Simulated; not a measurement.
# PbTe, PBE with spin-orbit coupling: a self-consistent calculation at fixed positions

Program: an electronic-structure code (development build), plane waves with its own PAW datasets. The cell is strained, with displaced atoms. It was generated, and needn't be a real material.

## Input

Lengths are in Å, energies in eV and positions fractional. Keys for the starting density, mixing and convergence are left out.

```yaml
crystal:
  lattice:
    - [0.066064, 3.256829, 3.193787]
    - [3.127336, 0.085827, 3.174024]
    - [3.19584, 3.30557, 0.017323]
  atoms:
    - { symbol: Pb, position: [0.972735, 0.000673, 0.964328] }
    - { symbol: Te, position: [0.487518, 0.598476, 0.446018] }
kpoints:
  mp_grid: { grid: [5, 5, 5], shift: [0.0, 0.0, 0.5] }
magnetization:
  noncollinear: true
  spin_orbit: true
scf:
  occupations: { method: fermi_dirac }
hamiltonian:
  pseudopotentials: { kind: paw_fr }
  xc: pbe
basis:
  ecutwfc: 420
```

## Result

- Free energy: -18928.1361 eV per cell, -9464.0681 eV per atom (its zero depends on the PAW datasets)
- Energy extrapolated to zero smearing: -18928.1347 eV per cell
- Valence electrons: 30
- k-points at the start of the run: 63
- Spin: spinor wavefunctions, with every site's spin moment under 0.01 μB

Electrons near each atom are the smooth valence density's integral over a sphere (radii in Å: Pb 1.40, Te 1.40). The spheres may overlap, only waves up to 11 Å⁻¹ are summed, and the values aren't ionic charges.

| Atom | Electrons |
|---|---|
| Pb 1 | 12.03 |
| Te 2 | 14.16 |

Long-wave Fourier components of the smooth valence density, as its integral over the cell times exp(-iG·r), in electrons:

| h k l | d, Å | Re | Im |
|---|---|---|---|
| 1 1 1 | 3.736 | -2.49 | 5.65 |
| 0 0 1 | 3.710 | -1.65 | -1.68 |
| 1 0 0 | 3.634 | -2.13 | 0.66 |
| 0 1 0 | 3.605 | 0.00 | 6.21 |
| 1 0 1 | 3.236 | 16.6 | 7.16 |
| 1 1 0 | 3.175 | 16.3 | -3.81 |
| 0 1 1 | 3.127 | 17.0 | -1.02 |
| 1 1 2 | 2.297 | 11.4 | 4.06 |
| 2 1 1 | 2.280 | 11.5 | 1.95 |
| 0 1 -1 | 2.253 | 9.06 | -6.87 |
| 1 0 -1 | 2.229 | 11.7 | -2.04 |
| 1 2 1 | 2.227 | 9.37 | -3.10 |
| 1 -1 0 | 2.202 | 10.1 | 5.22 |
| 2 1 2 | 1.971 | -2.77 | 1.75 |

This state isn't known to be the ground state.
